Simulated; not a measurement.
# Hg2Ag2S2, a composed functional: a self-consistent calculation at fixed positions

Program: an electronic-structure code (development build), plane waves with its own PAW datasets. The cell is a known structure type with other elements put in, at an estimated volume. It was generated, and needn't be a real material.

## Input

Lengths are in Å, energies in eV and positions fractional. Keys for the starting density, mixing and convergence are left out.

```yaml
crystal:
  lattice:
    - [2.2074, 3.598514, 0.0]
    - [2.2074, -3.598514, 0.0]
    - [0.0, 0.0, -8.665364]
  atoms:
    - { symbol: Hg, position: [0.4328, 0.5672, 0.7514] }
    - { symbol: Hg, position: [0.5672, 0.4328, 0.2514] }
    - { symbol: Ag, position: [0.995, 0.005, 0.5] }
    - { symbol: Ag, position: [0.005, 0.995, 0.0] }
    - { symbol: S, position: [0.7859, 0.2141, 0.7516] }
    - { symbol: S, position: [0.2141, 0.7859, 0.2516] }
kpoints:
  mp_grid: { grid: [3, 3, 1], shift: [0, 0, 0] }
magnetization:
  spin_polarized: false
scf:
  occupations: { method: fermi_dirac, width: 0.1171 }
hamiltonian:
  pseudopotentials: { kind: paw }
  xc:
    exchange: pbe
    correlation: pbe
    exx: { coeff: 0.317, omega: 0.212 }
basis:
  ecutwfc: 420
```

## Result

The hybrid ran on the mesh above. Its free energy and density were then corrected to a 5×5×2 mesh, by adding the change that a PBE run showed between the two meshes.

- Free energy: -44627.9859 eV per cell, -7437.9977 eV per atom (its zero depends on the PAW datasets)
- Valence electrons: 90
- k-points at the start of the run: 4
- Spin: not polarised

Electrons near each atom are the smooth valence density's integral over a sphere (radii in Å: Hg 1.40, Ag 1.40, S 1.32). The spheres may overlap, only waves up to 11 Å⁻¹ are summed, and the values aren't ionic charges.

| Atom | Electrons |
|---|---|
| Hg 1 | 18.69 |
| Hg 2 | 18.69 |
| Ag 3 | 17.92 |
| Ag 4 | 17.92 |
| S 5 | 5.40 |
| S 6 | 5.40 |

Long-wave Fourier components of the smooth valence density, as its integral over the cell times exp(-iG·r), in electrons:

| h k l | d, Å | Re | Im |
|---|---|---|---|
| 0 0 2 | 4.333 | -8.57 | 0.71 |
| 0 1 0 | 3.763 | 3.91 | 0.00 |
| 1 0 0 | 3.763 | 3.91 | 0.00 |
| 1 -1 0 | 3.599 | 41.1 | 0.00 |
| 0 1 1 | 3.452 | -5.09 | 0.91 |
| 0 1 -1 | 3.452 | 5.09 | 0.91 |
| 1 0 1 | 3.452 | 5.09 | -0.91 |
| 1 0 -1 | 3.452 | -5.09 | -0.91 |
| 1 -1 1 | 3.323 | -22.8 | -1.50 |
| 1 -1 -1 | 3.323 | 22.8 | -1.50 |
| 0 1 2 | 2.841 | 45.0 | -0.36 |
| 0 1 -2 | 2.841 | 45.0 | 0.36 |
| 1 0 2 | 2.841 | 45.0 | -0.36 |
| 1 0 -2 | 2.841 | 45.0 | 0.36 |

This state isn't known to be the ground state.
